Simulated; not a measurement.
# Ba2Ni2F7, r2SCAN with spin-orbit coupling: a self-consistent calculation at fixed positions

Program: an electronic-structure code (development build), plane waves with its own PAW datasets. The cell is a crystal's, with a point defect. It was generated, and needn't be a real material.

## Input

Lengths are in Å, energies in eV and positions fractional. Keys for the starting density, mixing and convergence are left out.

```yaml
crystal:
  lattice:
    - [4.167156, 0.000988, 0.039281]
    - [2.081857, -7.435702, -0.053139]
    - [-0.054852, -0.058334, -5.838539]
  atoms:
    - { symbol: Ba, position: [0.16742, 0.719213, 0.245688] }
    - { symbol: Ba, position: [0.891304, 0.275526, 0.712437] }
    - { symbol: Ni, position: [0.420706, 0.186281, 0.263651] }
    - { symbol: Ni, position: [0.614108, 0.837083, 0.770544] }
    - { symbol: F, position: [0.293111, 0.411358, 0.463241] }
    - { symbol: F, position: [0.676489, 0.595302, 0.945562] }
    - { symbol: F, position: [0.317565, 0.341005, 0.973499] }
    - { symbol: F, position: [0.682144, 0.64287, 0.552266] }
    - { symbol: F, position: [0.497268, 0.968797, 0.063327] }
    - { symbol: F, position: [0.940188, 0.171631, 0.272214] }
    - { symbol: F, position: [0.051282, 0.834554, 0.824639] }
kpoints:
  mp_grid: { grid: [5, 3, 3], shift: [0.0, 0.5, 0.5] }
magnetization:
  noncollinear: true
  spin_orbit: true
scf:
  occupations: { method: fermi_dirac }
hamiltonian:
  pseudopotentials: { kind: paw_fr }
  xc: r2scan
total_charge: -2
basis:
  ecutwfc: 500
```

## Result

- Free energy: -29250.6300 eV per cell, -2659.1482 eV per atom (its zero depends on the PAW datasets)
- Energy extrapolated to zero smearing: -29250.5585 eV per cell
- Valence electrons: 107
- k-points at the start of the run: 23
- Spin: spinor wavefunctions, with every site's spin moment under 0.01 μB

Electrons near each atom are the smooth valence density's integral over a sphere (radii in Å: Ba 1.40, Ni 1.38, F 0.96). The spheres may overlap, only waves up to 11 Å⁻¹ are summed, and the values aren't ionic charges.

| Atom | Electrons |
|---|---|
| Ba 1 | 7.37 |
| Ba 2 | 7.40 |
| Ni 3 | 17.72 |
| Ni 4 | 18.02 |
| F 5 | 6.77 |
| F 6 | 6.76 |
| F 7 | 6.77 |
| F 8 | 6.77 |
| F 9 | 6.76 |
| F 10 | 6.75 |
| F 11 | 6.78 |

Long-wave Fourier components of the smooth valence density, as its integral over the cell times exp(-iG·r), in electrons:

| h k l | d, Å | Re | Im |
|---|---|---|---|
| 0 1 0 | 7.435 | 6.85 | -0.22 |
| 0 0 1 | 5.837 | 7.34 | 0.60 |
| 0 1 1 | 4.636 | -21.1 | 2.99 |
| 0 1 -1 | 4.548 | 37.0 | 8.29 |
| 1 0 0 | 4.012 | -22.6 | 1.28 |
| 1 1 0 | 4.012 | -25.5 | 2.05 |
| 0 2 0 | 3.717 | -25.5 | 4.13 |
| 1 0 -1 | 3.343 | 16.9 | -2.98 |
| 1 1 -1 | 3.326 | -20.3 | 2.55 |
| 1 1 1 | 3.287 | 10.9 | -3.56 |
| 1 0 1 | 3.271 | -27.3 | 2.90 |
| 1 -1 0 | 3.190 | 13.7 | 2.75 |
| 1 2 0 | 3.189 | 5.62 | 0.38 |
| 0 2 1 | 3.164 | -26.4 | 8.95 |

A later search on this cell and these settings reached a state 92 meV per atom lower, so the state above isn't the ground state.
